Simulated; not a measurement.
# K2F6RhNa, r2SCAN: a self-consistent calculation at fixed positions

Program: an electronic-structure code (development build), plane waves with its own PAW datasets. The cell is a slab in vacuum. It was generated, and needn't be a real material.

## Input

Lengths are in Å, energies in eV and positions fractional. Keys for the starting density, mixing and convergence are left out.

```yaml
crystal:
  lattice:
    - [5.747573, 0.0, 0.0]
    - [2.864411, 4.97539, 0.0]
    - [0.0, 0.0, 20.82192005]
  atoms:
    - { symbol: K, position: [0.521292, 0.546, 0.53481705] }
    - { symbol: K, position: [0.193944, 0.223598, 0.42068882] }
    - { symbol: F, position: [0.22444, 0.668071, 0.42450076] }
    - { symbol: F, position: [0.97329, 0.042737, 0.53129873] }
    - { symbol: F, position: [0.577356, 0.021656, 0.53010559] }
    - { symbol: F, position: [0.704897, 0.718484, 0.40822364] }
    - { symbol: F, position: [0.031604, 0.58142, 0.53232809] }
    - { symbol: F, position: [0.721581, 0.191068, 0.42021445] }
    - { symbol: Rh, position: [0.868881, 0.891328, 0.4751685], spin: 1.0 }
    - { symbol: Na, position: [0.20423, 0.227374, 0.59177636] }
kpoints:
  mp_grid: { grid: [4, 4, 1], shift: [0.5, 0.0, 0.0] }
magnetization:
  spin_polarized: true
scf:
  occupations: { method: fermi_dirac }
hamiltonian:
  pseudopotentials: { kind: paw }
  xc: r2scan
efield:
  axis: 3
  dipole_correction: true
  amplitude: 0.191
basis:
  ecutwfc: 500
```

## Result

- Free energy: -15851.6622 eV per cell, -1585.1662 eV per atom (its zero depends on the PAW datasets)
- Energy extrapolated to zero smearing: -15851.6185 eV per cell
- Valence electrons: 86
- k-points at the start of the run: 8
- Spin: collinear, with every site's spin moment under 0.01 μB

Electrons near each atom are the smooth valence density's integral over a sphere (radii in Å: K 1.40, F 0.96, Rh 1.40, Na 1.40). The spheres may overlap, only waves up to 11 Å⁻¹ are summed, and the values aren't ionic charges.

| Atom | Electrons |
|---|---|
| K 1 | 7.82 |
| K 2 | 7.81 |
| F 3 | 6.68 |
| F 4 | 6.89 |
| F 5 | 6.81 |
| F 6 | 6.65 |
| F 7 | 6.77 |
| F 8 | 6.74 |
| Rh 9 | 17.34 |
| Na 10 | 8.27 |

Long-wave Fourier components of the smooth valence density, as its integral over the cell times exp(-iG·r), in electrons:

| h k l | d, Å | Re | Im |
|---|---|---|---|
| 0 0 1 | 20.822 | -79.2 | -6.59 |
| 0 0 2 | 10.411 | 60.8 | 10.8 |
| 0 0 3 | 6.941 | -36.4 | -10.8 |
| 0 0 4 | 5.205 | 12.5 | 6.53 |
| 1 0 0 | 4.981 | 12.2 | 6.44 |
| 0 1 0 | 4.975 | 11.2 | 3.07 |
| 1 1 0 | 4.973 | -4.71 | 16.3 |
| 1 0 1 | 4.844 | -6.41 | -7.27 |
| 1 0 -1 | 4.844 | -17.1 | -6.74 |
| 0 1 1 | 4.839 | -6.10 | -4.57 |
| 0 1 -1 | 4.839 | -15.9 | -3.28 |
| 1 1 1 | 4.837 | 6.46 | -18.8 |
| 1 1 -1 | 4.837 | 0.08 | -14.1 |
| 1 0 2 | 4.493 | 1.59 | 9.35 |

This state isn't known to be the ground state.
